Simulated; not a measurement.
# Ti6Si2Sb4, a composed functional: a self-consistent calculation at fixed positions

Program: an electronic-structure code (development build), plane waves with its own PAW datasets. The cell is a known structure type with other elements put in, at an estimated volume. It was generated, and needn't be a real material.

## Input

Lengths are in Å, energies in eV and positions fractional. Keys for the starting density, mixing and convergence are left out.

```yaml
crystal:
  lattice:
    - [1.75564, 3.040855, 0.0]
    - [-1.75564, 3.040855, 0.0]
    - [0.0, 0.0, 20.239101]
  atoms:
    - { symbol: Ti, position: [0.0, 0.0, 0.0] }
    - { symbol: Ti, position: [0.0, 0.0, 0.5] }
    - { symbol: Ti, position: [0.66667, 0.66666, 0.1355] }
    - { symbol: Ti, position: [0.33334, 0.33333, 0.6355] }
    - { symbol: Ti, position: [0.66667, 0.66666, 0.3645] }
    - { symbol: Ti, position: [0.33333, 0.33333, 0.8645] }
    - { symbol: Si, position: [0.0, 0.0, 0.25] }
    - { symbol: Si, position: [0.0, 0.0, 0.75] }
    - { symbol: Sb, position: [0.33333, 0.33334, 0.0722] }
    - { symbol: Sb, position: [0.66666, 0.66667, 0.5722] }
    - { symbol: Sb, position: [0.33333, 0.33334, 0.4278] }
    - { symbol: Sb, position: [0.66667, 0.66667, 0.9278] }
kpoints:
  mp_grid: { grid: [6, 6, 1], shift: [0.0, 0.0, 0.5] }
magnetization:
  spin_polarized: false
scf:
  occupations: { method: gaussian, width: 0.057 }
  lower_state_search: "off"
hamiltonian:
  pseudopotentials: { kind: paw }
  xc: { exchange: { rpbe: 0.84, b88: 0.16 }, correlation: pbe }
basis:
  ecutwfc: 420
```

## Result

- Free energy: -42274.0047 eV per cell, -3522.8337 eV per atom (its zero depends on the PAW datasets)
- Energy extrapolated to zero smearing: -42273.9991 eV per cell
- Valence electrons: 140
- k-points at the start of the run: 7
- Spin: not polarised

Electrons near each atom are the smooth valence density's integral over a sphere (radii in Å: Ti 1.40, Si 1.40, Sb 1.40). The spheres may overlap, only waves up to 11 Å⁻¹ are summed, and the values aren't ionic charges.

| Atom | Electrons |
|---|---|
| Ti 1 | 11.71 |
| Ti 2 | 11.71 |
| Ti 3 | 11.29 |
| Ti 4 | 11.29 |
| Ti 5 | 11.29 |
| Ti 6 | 11.29 |
| Si 7 | 2.81 |
| Si 8 | 2.81 |
| Sb 9 | 14.00 |
| Sb 10 | 14.00 |
| Sb 11 | 14.00 |
| Sb 12 | 14.00 |

Long-wave Fourier components of the smooth valence density, as its integral over the cell times exp(-iG·r), in electrons:

| h k l | d, Å | Re | Im |
|---|---|---|---|
| 0 0 2 | 10.120 | 44.5 | 0.00 |
| 0 0 4 | 5.060 | -24.9 | 0.00 |
| 0 0 6 | 3.373 | -10.2 | 0.00 |
| 0 1 0 | 3.041 | -15.8 | 0.00 |
| 1 0 0 | 3.041 | -15.8 | 0.00 |
| 1 1 0 | 3.041 | -15.8 | 0.00 |
| 0 1 1 | 3.007 | 5.44 | 0.00 |
| 0 1 -1 | 3.007 | -5.44 | 0.00 |
| 1 0 1 | 3.007 | 5.44 | 0.00 |
| 1 0 -1 | 3.007 | -5.44 | 0.00 |
| 1 1 1 | 3.007 | -5.44 | 0.00 |
| 1 1 -1 | 3.007 | 5.44 | 0.00 |
| 0 1 2 | 2.912 | 3.71 | 0.00 |
| 0 1 -2 | 2.912 | 3.71 | 0.00 |

This state isn't known to be the ground state.
